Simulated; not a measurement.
# Ti2Ge2Tb2, PBE: a self-consistent calculation at fixed positions

Program: an electronic-structure code (development build), plane waves with its own PAW datasets. The cell matches entry 1526897 of the Crystallography Open Database, at 1.032 times its volume per atom.

## Input

Lengths are in Å, energies in eV and positions fractional. Keys for the starting density, mixing and convergence are left out.

```yaml
crystal:
  lattice:
    - [4.082269, 0.0, 0.0]
    - [0.0, 4.082269, 0.0]
    - [0.0, 0.0, 7.716792]
  atoms:
    - { symbol: Ti, position: [0.75, 0.25, 0.0] }
    - { symbol: Ti, position: [0.25, 0.75, 0.0] }
    - { symbol: Ge, position: [0.25, 0.25, 0.247] }
    - { symbol: Ge, position: [0.75, 0.75, 0.753] }
    - { symbol: Tb, position: [0.25, 0.25, 0.656] }
    - { symbol: Tb, position: [0.75, 0.75, 0.344] }
kpoints:
  mp_grid: { grid: [5, 5, 3], shift: [0.0, 0.0, 0.5] }
magnetization:
  spin_polarized: false
scf:
  occupations: { method: fermi_dirac }
  lower_state_search: "off"
hamiltonian:
  pseudopotentials: { kind: paw }
  xc: pbe
basis:
  ecutwfc: 420
```

## Result

- Free energy: -33470.5196 eV per cell, -5578.4199 eV per atom (its zero depends on the PAW datasets)
- Energy extrapolated to zero smearing: -33469.6565 eV per cell
- Valence electrons: 90
- k-points at the start of the run: 12
- Spin: not polarised

Electrons near each atom are the smooth valence density's integral over a sphere (radii in Å: Ti 1.40, Ge 1.40, Tb 1.40). The spheres may overlap, only waves up to 11 Å⁻¹ are summed, and the values aren't ionic charges.

| Atom | Electrons |
|---|---|
| Ti 1 | 10.79 |
| Ti 2 | 10.79 |
| Ge 3 | 13.13 |
| Ge 4 | 13.13 |
| Tb 5 | 16.88 |
| Tb 6 | 16.88 |

Long-wave Fourier components of the smooth valence density, as its integral over the cell times exp(-iG·r), in electrons:

| h k l | d, Å | Re | Im |
|---|---|---|---|
| 0 0 1 | 7.717 | 3.21 | 0.00 |
| 0 0 2 | 3.858 | -15.3 | 0.00 |
| 0 1 1 | 3.608 | 0.54 | 0.00 |
| 0 1 -1 | 3.608 | -0.54 | 0.00 |
| 1 0 1 | 3.608 | 0.54 | 0.00 |
| 1 0 -1 | 3.608 | -0.54 | 0.00 |
| 1 1 0 | 2.887 | -27.6 | 0.00 |
| 1 -1 0 | 2.887 | 27.6 | 0.00 |
| 0 1 2 | 2.804 | -21.0 | 0.00 |
| 0 1 -2 | 2.804 | 21.0 | 0.00 |
| 1 0 2 | 2.804 | -21.0 | 0.00 |
| 1 0 -2 | 2.804 | 21.0 | 0.00 |
| 1 1 1 | 2.704 | 24.8 | 0.00 |
| 1 1 -1 | 2.704 | 24.8 | 0.00 |

This state isn't known to be the ground state.
